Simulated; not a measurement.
# FeKSe3, PBE: a self-consistent calculation at fixed positions

Program: an electronic-structure code (development build), plane waves with its own PAW datasets. The cell is a known structure type with other elements put in, then strained and with its atoms displaced. It was generated, and needn't be a real material.

## Input

Lengths are in Å, energies in eV and positions fractional. Keys for the starting density, mixing and convergence are left out.

```yaml
crystal:
  lattice:
    - [4.547283, 0.097116, 0.108292]
    - [0.097116, 4.800404, 0.013085]
    - [0.108292, 0.013085, 4.913987]
  atoms:
    - { symbol: Fe, position: [0.928229, 0.032957, 0.037037] }
    - { symbol: K, position: [0.458172, 0.505939, 0.467387] }
    - { symbol: Se, position: [0.52004, 0.058312, 0.966297] }
    - { symbol: Se, position: [0.984251, 0.506423, 0.958978] }
    - { symbol: Se, position: [0.996347, 0.99596, 0.475415] }
kpoints:
  mp_grid: { grid: [4, 4, 4], shift: [0.5, 0.0, 0.0] }
magnetization:
  spin_polarized: false
scf:
  occupations: { method: fermi_dirac }
  lower_state_search: "off"
hamiltonian:
  pseudopotentials: { kind: paw }
  xc: pbe
basis:
  ecutwfc: 420
```

## Result

- Free energy: -22425.4404 eV per cell, -4485.0881 eV per atom (its zero depends on the PAW datasets)
- Energy extrapolated to zero smearing: -22425.3429 eV per cell
- Valence electrons: 73
- k-points at the start of the run: 32
- Spin: not polarised

Electrons near each atom are the smooth valence density's integral over a sphere (radii in Å: Fe 1.40, K 1.40, Se 1.40). The spheres may overlap, only waves up to 11 Å⁻¹ are summed, and the values aren't ionic charges.

| Atom | Electrons |
|---|---|
| Fe 1 | 16.64 |
| K 2 | 7.89 |
| Se 3 | 15.52 |
| Se 4 | 15.00 |
| Se 5 | 15.04 |

Long-wave Fourier components of the smooth valence density, as its integral over the cell times exp(-iG·r), in electrons:

| h k l | d, Å | Re | Im |
|---|---|---|---|
| 0 0 1 | 4.910 | 19.7 | -0.40 |
| 0 1 0 | 4.797 | 19.2 | -6.52 |
| 1 0 0 | 4.541 | 19.2 | 7.49 |
| 0 1 1 | 3.438 | 5.12 | -10.8 |
| 0 1 -1 | 3.425 | 4.58 | -2.41 |
| 1 0 1 | 3.412 | 4.68 | 6.23 |
| 1 1 0 | 3.368 | 6.93 | 9.63 |
| 1 0 -1 | 3.260 | 3.76 | 11.4 |
| 1 -1 0 | 3.232 | 3.54 | 4.65 |
| 1 1 1 | 2.826 | -23.4 | -4.31 |
| 1 -1 1 | 2.737 | -22.8 | -7.60 |
| 1 1 -1 | 2.731 | -22.9 | 14.7 |
| 1 -1 -1 | 2.663 | -27.6 | 10.5 |
| 0 0 2 | 2.455 | 38.3 | 8.41 |

This state isn't known to be the ground state.
